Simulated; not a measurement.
# IrCe2In8, PBE: a self-consistent calculation at fixed positions

Program: an electronic-structure code (development build), plane waves with its own PAW datasets. The cell matches entry 4000238 of the Crystallography Open Database, at 1.040 times its volume per atom.

## Input

Lengths are in Å, energies in eV and positions fractional. Keys for the starting density, mixing and convergence are left out.

```yaml
crystal:
  lattice:
    - [4.733187, 0.0, 0.0]
    - [0.0, 4.733187, 0.0]
    - [0.0, 0.0, 12.357358]
  atoms:
    - { symbol: Ir, position: [0.0, 0.0, 0.5] }
    - { symbol: Ce, position: [0.0, 0.0, 0.80602] }
    - { symbol: Ce, position: [0.0, 0.0, 0.19398] }
    - { symbol: In, position: [0.5, 0.0, 0.0] }
    - { symbol: In, position: [0.0, 0.5, 0.0] }
    - { symbol: In, position: [0.0, 0.5, 0.61993] }
    - { symbol: In, position: [0.5, 0.0, 0.61993] }
    - { symbol: In, position: [0.0, 0.5, 0.38007] }
    - { symbol: In, position: [0.5, 0.0, 0.38007] }
    - { symbol: In, position: [0.5, 0.5, 0.80562] }
    - { symbol: In, position: [0.5, 0.5, 0.19438] }
kpoints:
  mp_grid: { grid: [4, 4, 2], shift: [0.5, 0.5, 0.0] }
magnetization:
  spin_polarized: false
scf:
  occupations: { method: fermi_dirac }
  lower_state_search: "off"
hamiltonian:
  pseudopotentials: { kind: paw }
  xc: pbe
basis:
  ecutwfc: 420
```

## Result

- Free energy: -69873.7697 eV per cell, -6352.1609 eV per atom (its zero depends on the PAW datasets)
- Energy extrapolated to zero smearing: -69873.5107 eV per cell
- Valence electrons: 145
- k-points at the start of the run: 6
- Spin: not polarised

Electrons near each atom are the smooth valence density's integral over a sphere (radii in Å: Ir 1.40, Ce 1.40, In 1.40). The spheres may overlap, only waves up to 11 Å⁻¹ are summed, and the values aren't ionic charges.

| Atom | Electrons |
|---|---|
| Ir 1 | 15.94 |
| Ce 2 | 9.34 |
| Ce 3 | 9.34 |
| In 4 | 11.43 |
| In 5 | 11.43 |
| In 6 | 11.51 |
| In 7 | 11.51 |
| In 8 | 11.51 |
| In 9 | 11.51 |
| In 10 | 11.45 |
| In 11 | 11.45 |

Long-wave Fourier components of the smooth valence density, as its integral over the cell times exp(-iG·r), in electrons:

| h k l | d, Å | Re | Im |
|---|---|---|---|
| 0 0 1 | 12.357 | -11.6 | 0.00 |
| 0 0 2 | 6.179 | 8.77 | 0.00 |
| 0 1 0 | 4.733 | 9.15 | 0.00 |
| 1 0 0 | 4.733 | 9.15 | 0.00 |
| 0 1 1 | 4.420 | -14.9 | 0.00 |
| 0 1 -1 | 4.420 | -14.9 | 0.00 |
| 1 0 1 | 4.420 | -14.9 | 0.00 |
| 1 0 -1 | 4.420 | -14.9 | 0.00 |
| 0 0 3 | 4.119 | 1.75 | 0.00 |
| 0 1 2 | 3.757 | 16.3 | 0.00 |
| 0 1 -2 | 3.757 | 16.3 | 0.00 |
| 1 0 2 | 3.757 | 16.3 | 0.00 |
| 1 0 -2 | 3.757 | 16.3 | 0.00 |
| 1 1 0 | 3.347 | -11.4 | 0.00 |

This state isn't known to be the ground state.
